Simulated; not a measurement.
# H2O7K2Sr, PBE: a self-consistent calculation at fixed positions

Program: an electronic-structure code (development build), plane waves with its own PAW datasets. The cell is a known structure type with other elements put in, then strained and with its atoms displaced. It was generated, and needn't be a real material.

## Input

Lengths are in Å, energies in eV and positions fractional. Keys for the starting density, mixing and convergence are left out.

```yaml
crystal:
  lattice:
    - [-0.110239, 3.796914, -0.028448]
    - [3.802158, -0.110239, 2.9e-05]
    - [1.845882, 1.921082, -10.378288]
  atoms:
    - { symbol: H, position: [0.415827, 0.395332, 0.184214] }
    - { symbol: H, position: [0.59095, 0.593849, 0.808973] }
    - { symbol: O, position: [0.69299, 0.686555, 0.643494] }
    - { symbol: O, position: [0.316402, 0.338477, 0.35556] }
    - { symbol: O, position: [0.49974, 0.493832, 0.004868] }
    - { symbol: O, position: [0.08947, 0.583939, 0.829927] }
    - { symbol: O, position: [0.588252, 0.091538, 0.826092] }
    - { symbol: O, position: [0.918004, 0.425177, 0.168344] }
    - { symbol: O, position: [0.401048, 0.920501, 0.170438] }
    - { symbol: K, position: [0.190354, 0.184552, 0.613784] }
    - { symbol: K, position: [0.80403, 0.822001, 0.383156] }
    - { symbol: Sr, position: [0.006175, 0.99715, 0.004473] }
kpoints:
  mp_grid: { grid: [5, 5, 2], shift: [0.5, 0.5, 0.0] }
magnetization:
  spin_polarized: false
scf:
  occupations: { method: fermi_dirac }
  lower_state_search: "off"
hamiltonian:
  pseudopotentials: { kind: paw }
  xc: pbe
basis:
  ecutwfc: 420
```

## Result

- Free energy: -10605.4307 eV per cell, -883.7859 eV per atom (its zero depends on the PAW datasets)
- Energy extrapolated to zero smearing: -10605.1276 eV per cell
- Valence electrons: 72
- k-points at the start of the run: 26
- Spin: not polarised

Electrons near each atom are the smooth valence density's integral over a sphere (radii in Å: H 0.66, O 0.95, K 1.40, Sr 1.40). The spheres may overlap, only waves up to 11 Å⁻¹ are summed, and the values aren't ionic charges.

| Atom | Electrons |
|---|---|
| H 1 | 0.35 |
| H 2 | 0.35 |
| O 3 | 5.34 |
| O 4 | 5.34 |
| O 5 | 5.30 |
| O 6 | 5.26 |
| O 7 | 5.26 |
| O 8 | 5.28 |
| O 9 | 5.28 |
| K 10 | 7.90 |
| K 11 | 7.90 |
| Sr 12 | 8.14 |

Long-wave Fourier components of the smooth valence density, as its integral over the cell times exp(-iG·r), in electrons:

| h k l | d, Å | Re | Im |
|---|---|---|---|
| 0 0 1 | 10.363 | 7.09 | -0.47 |
| 0 0 2 | 5.182 | -1.10 | -0.97 |
| 1 0 1 | 3.740 | -0.66 | -0.54 |
| 0 1 1 | 3.736 | -0.50 | 0.08 |
| 0 1 0 | 3.735 | 0.37 | 0.07 |
| 1 0 0 | 3.720 | 0.72 | -0.50 |
| 0 0 3 | 3.454 | 5.67 | -1.15 |
| 1 0 2 | 3.345 | 0.25 | -0.80 |
| 0 1 2 | 3.329 | 0.52 | -0.73 |
| 0 1 -1 | 3.327 | -0.55 | -0.48 |
| 1 0 -1 | 3.303 | 0.69 | -0.55 |
| 1 0 3 | 2.819 | 4.02 | 0.97 |
| 0 1 3 | 2.801 | 3.57 | 0.51 |
| 0 1 -2 | 2.799 | 3.31 | 0.25 |

This state isn't known to be the ground state.
